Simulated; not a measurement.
# Sc3RuC4, HSE06: a self-consistent calculation at fixed positions

Program: an electronic-structure code (development build), plane waves with its own PAW datasets. The cell is a crystal's, with a point defect. It was generated, and needn't be a real material.

## Input

Lengths are in Å, energies in eV and positions fractional. Keys for the starting density, mixing and convergence are left out.

```yaml
crystal:
  lattice:
    - [0.019284, 4.591694, 0.022056]
    - [3.352999, 0.014223, -0.001408]
    - [1.688776, 2.272534, -6.306154]
  atoms:
    - { symbol: Sc, position: [0.500207, 0.988, 0.005275] }
    - { symbol: Sc, position: [0.195345, 0.189645, 0.619867] }
    - { symbol: Ru, position: [0.809369, 0.814681, 0.381199] }
    - { symbol: Sc, position: [0.999397, 0.484353, 0.006447] }
    - { symbol: C, position: [0.539696, 0.370659, 0.252205] }
    - { symbol: C, position: [0.224695, 0.372518, 0.252205] }
    - { symbol: C, position: [0.475234, 0.64573, 0.747809] }
    - { symbol: C, position: [0.785638, 0.633411, 0.736272] }
kpoints:
  mp_grid: { grid: [3, 4, 2], shift: [0, 0, 0] }
magnetization:
  spin_polarized: false
scf:
  occupations: { method: fermi_dirac }
hamiltonian:
  pseudopotentials: { kind: paw }
  xc: hse06
total_charge: 2
basis:
  ecutwfc: 420
```

## Result

The hybrid ran on the mesh above. Its free energy and density were then corrected to a 4×6×3 mesh, by adding the change that a PBE run showed between the two meshes.

- Free energy: -13319.1570 eV per cell, -1664.8946 eV per atom (its zero depends on the PAW datasets)
- Valence electrons: 63
- k-points at the start of the run: 14
- Spin: not polarised

Electrons near each atom are the smooth valence density's integral over a sphere (radii in Å: Sc 1.40, Ru 1.40, C 1.06). The spheres may overlap, only waves up to 11 Å⁻¹ are summed, and the values aren't ionic charges.

| Atom | Electrons |
|---|---|
| Sc 1 | 9.65 |
| Sc 2 | 9.37 |
| Ru 3 | 14.65 |
| Sc 4 | 9.88 |
| C 5 | 3.93 |
| C 6 | 3.91 |
| C 7 | 4.02 |
| C 8 | 4.00 |

Long-wave Fourier components of the smooth valence density, as its integral over the cell times exp(-iG·r), in electrons:

| h k l | d, Å | Re | Im |
|---|---|---|---|
| 0 0 1 | 6.316 | 1.22 | -3.87 |
| 1 0 0 | 4.329 | 2.40 | 4.17 |
| 1 0 1 | 4.302 | 2.98 | -4.20 |
| 0 1 1 | 3.241 | -1.49 | -3.47 |
| 0 1 0 | 3.240 | -0.20 | 3.38 |
| 0 0 2 | 3.158 | 4.38 | 2.11 |
| 1 0 -1 | 3.118 | -10.9 | -1.52 |
| 1 0 2 | 3.089 | -10.5 | 1.38 |
| 1 1 1 | 2.719 | 7.64 | -1.32 |
| 1 -1 0 | 2.697 | 7.13 | 1.05 |
| 0 1 2 | 2.624 | -6.96 | 1.48 |
| 0 1 -1 | 2.622 | -6.73 | -1.49 |
| 1 1 0 | 2.502 | -20.3 | 1.04 |
| 1 1 2 | 2.493 | -20.2 | -1.26 |

This state isn't known to be the ground state.
